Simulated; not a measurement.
# Nd4S8Cu4, a composed functional: a self-consistent calculation at fixed positions

Program: an electronic-structure code (development build), plane waves with its own PAW datasets. The cell is strained, with displaced atoms. It was generated, and needn't be a real material.

## Input

Lengths are in Å, energies in eV and positions fractional. Keys for the starting density, mixing and convergence are left out.

```yaml
crystal:
  lattice:
    - [6.744352, -0.026967, -0.025244]
    - [-0.029678, 6.997204, -0.016529]
    - [-1.074698, -0.011361, 6.7127]
  atoms:
    - { symbol: Nd, position: [0.821843, 0.047701, 0.204597] }
    - { symbol: Nd, position: [0.202894, 0.5339, 0.326243] }
    - { symbol: Nd, position: [0.180566, 0.95863, 0.803283] }
    - { symbol: Nd, position: [0.819742, 0.444706, 0.704826] }
    - { symbol: S, position: [0.413669, 0.618758, 0.719227] }
    - { symbol: S, position: [0.564273, 0.100529, 0.783565] }
    - { symbol: S, position: [0.601487, 0.383896, 0.29472] }
    - { symbol: S, position: [0.416329, 0.897119, 0.219838] }
    - { symbol: Cu, position: [0.423311, 0.133285, 0.44273] }
    - { symbol: Cu, position: [0.57892, 0.652409, 0.044524] }
    - { symbol: Cu, position: [0.60421, 0.836398, 0.567296] }
    - { symbol: Cu, position: [0.402357, 0.358544, 0.932923] }
    - { symbol: S, position: [0.062337, 0.236061, 0.518479] }
    - { symbol: S, position: [0.916528, 0.721596, 0.997473] }
    - { symbol: S, position: [0.936046, 0.772439, 0.513128] }
    - { symbol: S, position: [0.079261, 0.268589, 0.000803] }
kpoints:
  mp_grid: { grid: [3, 3, 3], shift: [0.5, 0.5, 0.5] }
magnetization:
  spin_polarized: false
scf:
  occupations: { method: fermi_dirac }
  lower_state_search: "off"
hamiltonian:
  pseudopotentials: { kind: paw }
  xc:
    exchange: { pbe: { weight: 1.0, kappa: 1.008, mu: 0.1561 } }
    correlation: lda
basis:
  ecutwfc: 420
```

## Result

- Free energy: -63121.1990 eV per cell, -3945.0749 eV per atom (its zero depends on the PAW datasets)
- Energy extrapolated to zero smearing: -63119.9543 eV per cell
- Valence electrons: 180
- k-points at the start of the run: 14
- Spin: not polarised

Electrons near each atom are the smooth valence density's integral over a sphere (radii in Å: Nd 1.40, S 1.32, Cu 1.40). The spheres may overlap, only waves up to 11 Å⁻¹ are summed, and the values aren't ionic charges.

| Atom | Electrons |
|---|---|
| Nd 1 | 11.51 |
| Nd 2 | 11.52 |
| Nd 3 | 11.59 |
| Nd 4 | 11.58 |
| S 5 | 5.51 |
| S 6 | 5.48 |
| S 7 | 5.42 |
| S 8 | 5.47 |
| Cu 9 | 18.67 |
| Cu 10 | 18.61 |
| Cu 11 | 18.63 |
| Cu 12 | 18.60 |
| S 13 | 5.53 |
| S 14 | 5.46 |
| S 15 | 5.50 |
| S 16 | 5.52 |

Long-wave Fourier components of the smooth valence density, as its integral over the cell times exp(-iG·r), in electrons:

| h k l | d, Å | Re | Im |
|---|---|---|---|
| 0 1 0 | 6.997 | 0.00 | 0.86 |
| 0 0 1 | 6.709 | -1.38 | 5.25 |
| 1 0 0 | 6.655 | -41.2 | 0.18 |
| 1 0 -1 | 5.161 | -1.03 | -2.01 |
| 0 1 -1 | 4.854 | -22.1 | 2.42 |
| 1 -1 0 | 4.844 | 21.5 | 4.54 |
| 0 1 1 | 4.831 | -25.8 | -2.32 |
| 1 1 0 | 4.801 | -20.3 | -1.53 |
| 1 0 1 | 4.383 | -0.70 | -2.28 |
| 1 -1 -1 | 4.160 | 16.7 | -2.60 |
| 1 1 -1 | 4.147 | 13.0 | -0.65 |
| 1 -1 1 | 3.730 | 45.0 | 4.14 |
| 1 1 1 | 3.700 | 44.3 | -4.68 |
| 0 2 0 | 3.498 | -1.47 | 0.11 |

This state isn't known to be the ground state.
